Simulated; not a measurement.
# Hg2I6, r2SCAN: a self-consistent calculation at fixed positions

Program: an electronic-structure code (development build), plane waves with its own PAW datasets. The cell is a known structure type with other elements put in, at an estimated volume. It was generated, and needn't be a real material.

## Input

Lengths are in Å, energies in eV and positions fractional. Keys for the starting density, mixing and convergence are left out.

```yaml
crystal:
  lattice:
    - [7.09442, 0.0, 0.0]
    - [0.0, 7.09442, 0.0]
    - [0.0, 0.0, 7.09442]
  atoms:
    - { symbol: Hg, position: [0.0, 0.0, 0.0] }
    - { symbol: Hg, position: [0.5, 0.5, 0.5] }
    - { symbol: I, position: [0.25, 0.0, 0.5] }
    - { symbol: I, position: [0.5, 0.75, 0.0] }
    - { symbol: I, position: [0.75, 0.0, 0.5] }
    - { symbol: I, position: [0.5, 0.25, 0.0] }
    - { symbol: I, position: [0.0, 0.5, 0.75] }
    - { symbol: I, position: [0.0, 0.5, 0.25] }
kpoints:
  mp_grid: { grid: [3, 3, 3], shift: [0.0, 0.0, 0.0] }
magnetization:
  spin_polarized: false
scf:
  occupations: { method: fermi_dirac }
  lower_state_search: "off"
hamiltonian:
  pseudopotentials: { kind: paw }
  xc: r2scan
basis:
  ecutwfc: 500
```

## Result

- Free energy: -72820.7330 eV per cell, -9102.5916 eV per atom (its zero depends on the PAW datasets)
- Energy extrapolated to zero smearing: -72820.4575 eV per cell
- Valence electrons: 142
- k-points at the start of the run: 4
- Spin: not polarised

Electrons near each atom are the smooth valence density's integral over a sphere (radii in Å: Hg 1.40, I 1.40). The spheres may overlap, only waves up to 11 Å⁻¹ are summed, and the values aren't ionic charges.

| Atom | Electrons |
|---|---|
| Hg 1 | 18.34 |
| Hg 2 | 18.34 |
| I 3 | 14.89 |
| I 4 | 14.89 |
| I 5 | 14.89 |
| I 6 | 14.89 |
| I 7 | 14.89 |
| I 8 | 14.89 |

Long-wave Fourier components of the smooth valence density, as its integral over the cell times exp(-iG·r), in electrons:

| h k l | d, Å | Re | Im |
|---|---|---|---|
| 0 1 1 | 5.016 | 5.65 | 0.00 |
| 0 1 -1 | 5.016 | 5.65 | 0.00 |
| 1 0 1 | 5.016 | 5.65 | 0.00 |
| 1 0 -1 | 5.016 | 5.65 | 0.00 |
| 1 1 0 | 5.016 | 5.65 | 0.00 |
| 1 -1 0 | 5.016 | 5.65 | 0.00 |
| 0 0 2 | 3.547 | 50.6 | 0.00 |
| 0 2 0 | 3.547 | 50.6 | 0.00 |
| 2 0 0 | 3.547 | 50.6 | 0.00 |
| 0 1 2 | 3.173 | 42.2 | 0.00 |
| 0 1 -2 | 3.173 | 42.2 | 0.00 |
| 0 2 1 | 3.173 | -42.2 | 0.00 |
| 0 2 -1 | 3.173 | -42.2 | 0.00 |
| 1 0 2 | 3.173 | -42.2 | 0.00 |

This state isn't known to be the ground state.
